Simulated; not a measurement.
# TmH2, LDA: a self-consistent calculation at fixed positions

Program: an electronic-structure code (development build), plane waves with its own PAW datasets. The cell is strained, with displaced atoms. It was generated, and needn't be a real material.

## Input

Lengths are in Å, energies in eV and positions fractional. Keys for the starting density, mixing and convergence are left out.

```yaml
crystal:
  lattice:
    - [0.038427, 2.568461, 2.568981]
    - [2.52378, 0.044898, 2.562511]
    - [2.569893, 2.608103, -0.001215]
  atoms:
    - { symbol: Tm, position: [0.993898, 0.957759, 0.996213] }
    - { symbol: H, position: [0.246051, 0.2308, 0.292489] }
    - { symbol: H, position: [0.706573, 0.783859, 0.754606] }
kpoints:
  mp_grid: { grid: [6, 6, 6], shift: [0.0, 0.0, 0.5] }
magnetization:
  spin_polarized: false
scf:
  occupations: { method: fermi_dirac }
  lower_state_search: "off"
hamiltonian:
  pseudopotentials: { kind: paw }
  xc: lda
basis:
  ecutwfc: 420
```

## Result

- Free energy: -12715.3024 eV per cell, -4238.4341 eV per atom (its zero depends on the PAW datasets)
- Energy extrapolated to zero smearing: -12715.1192 eV per cell
- Valence electrons: 25
- k-points at the start of the run: 108
- Spin: not polarised

Electrons near each atom are the smooth valence density's integral over a sphere (radii in Å: Tm 1.40, H 0.66). The spheres may overlap, only waves up to 11 Å⁻¹ are summed, and the values aren't ionic charges.

| Atom | Electrons |
|---|---|
| Tm 1 | 20.98 |
| H 2 | 0.68 |
| H 3 | 0.68 |

Long-wave Fourier components of the smooth valence density, as its integral over the cell times exp(-iG·r), in electrons:

| h k l | d, Å | Re | Im |
|---|---|---|---|
| 0 0 1 | 2.982 | 15.5 | 0.39 |
| 1 1 1 | 2.980 | 15.0 | 5.04 |
| 1 0 0 | 2.920 | 15.3 | 0.57 |
| 0 1 0 | 2.910 | 15.2 | 4.05 |
| 1 1 0 | 2.566 | 12.3 | 4.15 |
| 1 0 1 | 2.565 | 13.0 | 0.89 |
| 0 1 1 | 2.527 | 12.3 | 4.31 |
| 1 1 2 | 1.831 | 10.8 | 3.50 |
| 2 1 1 | 1.816 | 10.6 | 3.84 |
| 0 1 -1 | 1.812 | 11.0 | 2.59 |
| 1 0 -1 | 1.803 | 11.2 | 0.38 |
| 1 2 1 | 1.798 | 9.40 | 5.74 |
| 1 -1 0 | 1.771 | 10.7 | -2.16 |
| 2 1 2 | 1.559 | 7.80 | 3.28 |

This state isn't known to be the ground state.
